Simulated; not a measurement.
# Mn4As4, a composed functional: a self-consistent calculation at fixed positions

Program: an electronic-structure code (development build), plane waves with its own PAW datasets. The cell is a known structure type with other elements put in, at an estimated volume. It was generated, and needn't be a real material.

## Input

Lengths are in Å, energies in eV and positions fractional. Keys for the starting density, mixing and convergence are left out.

```yaml
crystal:
  lattice:
    - [6.03485966, 0.0, 0.0]
    - [0.0, 5.44155386, 0.0]
    - [0.0, 0.0, 3.55572376]
  atoms:
    - { symbol: Mn, position: [0.25, 0.0, 0.25] }
    - { symbol: Mn, position: [0.75, 0.0, 0.75] }
    - { symbol: Mn, position: [0.75, 0.5, 0.75] }
    - { symbol: Mn, position: [0.25, 0.5, 0.25] }
    - { symbol: As, position: [0.6, 0.25, 0.25] }
    - { symbol: As, position: [0.4, 0.75, 0.75] }
    - { symbol: As, position: [0.1, 0.25, 0.75] }
    - { symbol: As, position: [0.9, 0.75, 0.25] }
kpoints:
  mp_grid: { grid: [3, 4, 5], shift: [0.5, 0.0, 0.5] }
magnetization:
  spin_polarized: false
scf:
  occupations: { method: fermi_dirac, width: 0.0106 }
  lower_state_search: "off"
hamiltonian:
  pseudopotentials: { kind: paw }
  xc:
    exchange: { pbe: { weight: 1.0, kappa: 0.822, mu: 0.1364 } }
    correlation: lyp
basis:
  ecutwfc: 420
```

## Result

- Free energy: -34733.6366 eV per cell, -4341.7046 eV per atom (its zero depends on the PAW datasets)
- Energy extrapolated to zero smearing: -34733.6335 eV per cell
- Valence electrons: 120
- k-points at the start of the run: 18
- Spin: not polarised

Electrons near each atom are the smooth valence density's integral over a sphere (radii in Å: Mn 1.40, As 1.40). The spheres may overlap, only waves up to 11 Å⁻¹ are summed, and the values aren't ionic charges.

| Atom | Electrons |
|---|---|
| Mn 1 | 14.91 |
| Mn 2 | 14.91 |
| Mn 3 | 14.91 |
| Mn 4 | 14.91 |
| As 5 | 14.41 |
| As 6 | 14.41 |
| As 7 | 14.41 |
| As 8 | 14.41 |

Long-wave Fourier components of the smooth valence density, as its integral over the cell times exp(-iG·r), in electrons:

| h k l | d, Å | Re | Im |
|---|---|---|---|
| 1 0 1 | 3.063 | -18.4 | 0.00 |
| 1 0 -1 | 3.063 | 18.4 | 0.00 |
| 2 0 0 | 3.017 | -29.5 | 0.00 |
| 0 2 0 | 2.721 | 1.54 | 0.00 |
| 1 1 1 | 2.670 | 29.9 | 0.00 |
| 1 1 -1 | 2.670 | -29.9 | 0.00 |
| 1 -1 1 | 2.670 | -29.9 | 0.00 |
| 1 -1 -1 | 2.670 | 29.9 | 0.00 |
| 2 1 0 | 2.639 | -34.9 | 0.00 |
| 2 -1 0 | 2.639 | 34.9 | 0.00 |
| 1 2 1 | 2.034 | -47.5 | 0.00 |
| 1 2 -1 | 2.034 | 47.5 | 0.00 |
| 1 -2 1 | 2.034 | -47.5 | 0.00 |
| 1 -2 -1 | 2.034 | 47.5 | 0.00 |

This state isn't known to be the ground state.
